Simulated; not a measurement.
# N2Ge2Ca6, a composed functional: a self-consistent calculation at fixed positions

Program: an electronic-structure code (development build), plane waves with its own PAW datasets. The cell is a slab in vacuum. It was generated, and needn't be a real material.

## Input

Lengths are in Å, energies in eV and positions fractional. Keys for the starting density, mixing and convergence are left out.

```yaml
crystal:
  lattice:
    - [6.745204, 0.0, 0.0]
    - [-0.001142, 4.770966, 0.0]
    - [0.0, 0.0, 22.1458574]
  atoms:
    - { symbol: "N", position: [0.126077, 0.494471, 0.46200222] }
    - { symbol: "N", position: [0.625798, 0.505481, 0.61465415] }
    - { symbol: Ge, position: [0.627328, 0.995148, 0.46393973] }
    - { symbol: Ge, position: [0.128088, 0.997185, 0.61618104] }
    - { symbol: Ca, position: [0.376629, 0.499911, 0.38725675] }
    - { symbol: Ca, position: [0.871388, 0.505562, 0.53828522] }
    - { symbol: Ca, position: [0.877419, 0.496158, 0.38381896] }
    - { symbol: Ca, position: [0.377184, 0.48834, 0.53983264] }
    - { symbol: Ca, position: [0.124347, 0.994712, 0.45995597] }
    - { symbol: Ca, position: [0.624735, 0.993674, 0.61519784] }
kpoints:
  mp_grid: { grid: [3, 4, 1], shift: [0.5, 0.0, 0.0] }
magnetization:
  spin_polarized: false
scf:
  occupations: { method: gaussian, width: 0.1782 }
  lower_state_search: "off"
hamiltonian:
  pseudopotentials: { kind: paw }
  xc: { exchange: r2scan, correlation: pbe }
efield:
  axis: 3
  dipole_correction: true
basis:
  ecutwfc: 500
```

## Result

- Free energy: -20306.7458 eV per cell, -2030.6746 eV per atom (its zero depends on the PAW datasets)
- Energy extrapolated to zero smearing: -20306.6629 eV per cell
- Valence electrons: 98
- k-points at the start of the run: 7
- Spin: not polarised

Electrons near each atom are the smooth valence density's integral over a sphere (radii in Å: N 1.02, Ge 1.40, Ca 1.40). The spheres may overlap, only waves up to 11 Å⁻¹ are summed, and the values aren't ionic charges.

| Atom | Electrons |
|---|---|
| N 1 | 4.84 |
| N 2 | 4.65 |
| Ge 3 | 12.79 |
| Ge 4 | 12.58 |
| Ca 5 | 8.42 |
| Ca 6 | 8.51 |
| Ca 7 | 8.39 |
| Ca 8 | 8.51 |
| Ca 9 | 8.54 |
| Ca 10 | 8.47 |

Long-wave Fourier components of the smooth valence density, as its integral over the cell times exp(-iG·r), in electrons:

| h k l | d, Å | Re | Im |
|---|---|---|---|
| 0 0 1 | 22.146 | -83.4 | 4.22 |
| 0 0 2 | 11.073 | 47.4 | -5.27 |
| 0 0 3 | 7.382 | -8.55 | 1.56 |
| 1 0 0 | 6.745 | -0.25 | 0.16 |
| 1 0 1 | 6.452 | 0.10 | -1.07 |
| 1 0 -1 | 6.452 | 0.63 | 0.61 |
| 1 0 2 | 5.761 | -0.04 | 1.57 |
| 1 0 -2 | 5.761 | -1.05 | -0.83 |
| 0 0 4 | 5.537 | -16.1 | 5.69 |
| 1 0 3 | 4.979 | -0.23 | -1.55 |
| 1 0 -3 | 4.979 | 1.26 | 0.48 |
| 0 1 0 | 4.771 | -0.13 | 0.66 |
| 0 1 1 | 4.664 | -0.19 | 11.4 |
| 0 1 -1 | 4.664 | 0.56 | -12.5 |

This state isn't known to be the ground state.
